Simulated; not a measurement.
# NiSbDy, PBE: a self-consistent calculation at fixed positions

Program: an electronic-structure code (development build), plane waves with its own PAW datasets. The cell is strained, with displaced atoms. It was generated, and needn't be a real material.

## Input

Lengths are in Å, energies in eV and positions fractional. Keys for the starting density, mixing and convergence are left out.

```yaml
crystal:
  lattice:
    - [-0.052167, 3.150645, 3.163464]
    - [3.109371, -0.030522, 3.141819]
    - [3.044614, 3.064243, 0.034235]
  atoms:
    - { symbol: Ni, position: [0.243342, 0.241516, 0.267198], spin: 2.0 }
    - { symbol: Sb, position: [0.005603, 0.989425, 0.994863] }
    - { symbol: Dy, position: [0.501873, 0.496101, 0.513564], spin: -5.0 }
kpoints:
  mp_grid: { grid: [5, 5, 5], shift: [0.0, 0.5, 0.5] }
magnetization:
  spin_polarized: true
scf:
  occupations: { method: cold, width: 0.2897 }
hamiltonian:
  pseudopotentials: { kind: paw }
  xc: pbe
basis:
  ecutwfc: 420
```

## Result

- Free energy: -22931.8359 eV per cell, -7643.9453 eV per atom (its zero depends on the PAW datasets)
- Energy extrapolated to zero smearing: -22931.8323 eV per cell
- Valence electrons: 53
- k-points at the start of the run: 63
- Spin: collinear
- Total spin moment of the cell: about -5.0 μB

Electrons near each atom are the smooth valence density's integral over a sphere (radii in Å: Ni 1.38, Sb 1.40, Dy 1.40). The spheres may overlap, only waves up to 11 Å⁻¹ are summed, and the values aren't ionic charges. The spin moments are the program's own, from other spheres that don't overlap.

| Atom | Electrons | Spin moment, μB |
|---|---|---|
| Ni 1 | 17.89 | -0.10 |
| Sb 2 | 13.32 | 0.00 |
| Dy 3 | 17.97 | -4.80 |

Long-wave Fourier components of the smooth valence density, as its integral over the cell times exp(-iG·r), in electrons:

| h k l | d, Å | Re | Im |
|---|---|---|---|
| 1 0 0 | 3.664 | -3.33 | -15.1 |
| 0 1 0 | 3.631 | -3.17 | -14.5 |
| 1 1 1 | 3.583 | -3.73 | 16.4 |
| 0 0 1 | 3.531 | -5.45 | -13.1 |
| 1 1 0 | 3.135 | 8.29 | -0.87 |
| 1 0 1 | 3.121 | 8.16 | -0.35 |
| 0 1 1 | 3.101 | 8.07 | 0.88 |
| 1 -1 0 | 2.242 | 27.8 | -1.16 |
| 2 1 1 | 2.232 | 27.7 | -0.30 |
| 1 2 1 | 2.210 | 27.4 | 0.84 |
| 1 0 -1 | 2.200 | 27.2 | 1.95 |
| 0 1 -1 | 2.192 | 27.0 | 3.07 |
| 1 1 2 | 2.160 | 26.6 | -2.20 |
| 2 0 1 | 1.910 | -2.29 | 10.7 |

This state isn't known to be the ground state. An open f shell has many self-consistent states, and a run often ends in a higher one.
